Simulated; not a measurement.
# I, a composed functional: a self-consistent calculation at fixed positions

Program: an electronic-structure code (development build), plane waves with its own PAW datasets. The system is an isolated atom, molecule or cluster in a periodic box.

## Input

Lengths are in Å, energies in eV and positions fractional. Keys for the starting density, mixing and convergence are left out.

```yaml
crystal:
  lattice:
    - [8.994398, 0.0, 0.0]
    - [0.0, 9.859125, 0.0]
    - [0.0, 0.0, 8.46188]
  atoms:
    - { symbol: I, position: [0.342949, 0.255527, 0.27352] }
kpoints:
  mp_grid: { grid: [1, 1, 1], shift: [0.0, 0.0, 0.0] }
magnetization:
  spin_polarized: false
scf:
  occupations: { method: gaussian, width: 0.05 }
  lower_state_search: "off"
hamiltonian:
  pseudopotentials: { kind: paw }
  xc:
    exchange: { pbe: { weight: 1.0, kappa: 1.185, mu: 0.1985 } }
    correlation: lda
basis:
  ecutwfc: 420
```

## Result

- Free energy: -7558.4667 eV per cell, -7558.4667 eV per atom (its zero depends on the PAW datasets)
- Energy extrapolated to zero smearing: -7558.4402 eV per cell
- Valence electrons: 17
- k-points at the start of the run: 1
- Spin: not polarised

Electrons near each atom are the smooth valence density's integral over a sphere (radii in Å: I 1.40). The spheres may overlap, only waves up to 11 Å⁻¹ are summed, and the values aren't ionic charges.

| Atom | Electrons |
|---|---|
| I 1 | 14.88 |

Long-wave Fourier components of the smooth valence density, as its integral over the cell times exp(-iG·r), in electrons:

| h k l | d, Å | Re | Im |
|---|---|---|---|
| 0 1 0 | 9.859 | -0.56 | -16.0 |
| 1 0 0 | 8.994 | -8.73 | -13.2 |
| 0 0 1 | 8.462 | -2.31 | -15.5 |
| 1 1 0 | 6.645 | -12.2 | 8.69 |
| 1 -1 0 | 6.645 | 12.8 | -7.82 |
| 0 1 1 | 6.421 | -14.6 | 2.70 |
| 0 1 -1 | 6.421 | 14.8 | 1.68 |
| 1 0 1 | 6.163 | -10.9 | 9.82 |
| 1 0 -1 | 6.163 | 13.3 | -6.21 |
| 1 1 1 | 5.226 | 9.67 | 10.0 |
| 1 1 -1 | 5.226 | -6.32 | -12.4 |
| 1 -1 1 | 5.226 | -8.95 | -10.7 |
| 1 -1 -1 | 5.226 | 5.45 | 12.8 |
| 0 2 0 | 4.930 | -13.6 | 0.95 |

This state isn't known to be the ground state.
